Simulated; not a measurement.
# SbSe4K4, a composed functional: a self-consistent calculation at fixed positions

Program: an electronic-structure code (development build), plane waves with its own PAW datasets. The system is an isolated atom, molecule or cluster in a periodic box.

## Input

Lengths are in Å, energies in eV and positions fractional. Keys for the starting density, mixing and convergence are left out.

```yaml
crystal:
  lattice:
    - [17.362807, 0.0, 0.0]
    - [0.0, 16.923972, 0.0]
    - [0.0, 0.0, 18.698225]
  atoms:
    - { symbol: Sb, position: [0.524255143, 0.508643819, 0.549418447] }
    - { symbol: Se, position: [0.62683101, 0.433540889, 0.499654488] }
    - { symbol: Se, position: [0.523084733, 0.481774273, 0.68057451] }
    - { symbol: Se, position: [0.548003369, 0.647087005, 0.529228956] }
    - { symbol: Se, position: [0.406278545, 0.472714045, 0.491988051] }
    - { symbol: K, position: [0.343993326, 0.431849748, 0.642293234] }
    - { symbol: K, position: [0.656006674, 0.372882069, 0.653793427] }
    - { symbol: K, position: [0.509221485, 0.352912995, 0.402817115] }
    - { symbol: K, position: [0.363090904, 0.502272048, 0.31942549] }
kpoints:
  mp_grid: { grid: [1, 1, 1], shift: [0.0, 0.0, 0.0] }
magnetization:
  spin_polarized: true
scf:
  occupations: { method: fermi_dirac, width: 0.0111 }
hamiltonian:
  pseudopotentials: { kind: paw }
  xc: { exchange: { b88: 0.64, pbe: 0.36 }, correlation: pbe }
basis:
  ecutwfc: 420
```

## Result

- Free energy: -34568.3279 eV per cell, -3840.9253 eV per atom (its zero depends on the PAW datasets)
- Energy extrapolated to zero smearing: -34568.3279 eV per cell
- Valence electrons: 115
- k-points at the start of the run: 1
- Spin: collinear
- Total spin moment of the cell: about 1.0 μB

Electrons near each atom are the smooth valence density's integral over a sphere (radii in Å: Sb 1.40, Se 1.40, K 1.40). The spheres may overlap, only waves up to 11 Å⁻¹ are summed, and the values aren't ionic charges. The spin moments are the program's own, from other spheres that don't overlap.

| Atom | Electrons | Spin moment, μB |
|---|---|---|
| Sb 1 | 13.36 | 0.01 |
| Se 2 | 15.12 | 0.00 |
| Se 3 | 15.03 | 0.01 |
| Se 4 | 14.98 | 0.01 |
| Se 5 | 15.13 | 0.01 |
| K 6 | 7.82 | 0.00 |
| K 7 | 7.85 | 0.00 |
| K 8 | 7.84 | 0.02 |
| K 9 | 7.79 | 0.07 |

Long-wave Fourier components of the smooth valence density, as its integral over the cell times exp(-iG·r), in electrons:

| h k l | d, Å | Re | Im |
|---|---|---|---|
| 0 0 1 | 18.698 | -89.6 | 21.8 |
| 1 0 0 | 17.363 | -94.1 | 5.87 |
| 0 1 0 | 16.924 | -98.1 | -13.6 |
| 1 0 1 | 12.723 | 64.2 | -25.9 |
| 1 0 -1 | 12.723 | 84.0 | 10.8 |
| 0 1 1 | 12.548 | 78.1 | -12.1 |
| 0 1 -1 | 12.548 | 73.1 | 27.2 |
| 1 1 0 | 12.119 | 81.8 | 5.94 |
| 1 -1 0 | 12.119 | 78.2 | -8.98 |
| 1 1 1 | 10.170 | -54.0 | 19.2 |
| 1 1 -1 | 10.170 | -71.6 | -17.8 |
| 1 -1 1 | 10.170 | -53.7 | 23.3 |
| 1 -1 -1 | 10.170 | -69.1 | -9.00 |
| 0 0 2 | 9.349 | 39.9 | -25.5 |

This state isn't known to be the ground state.
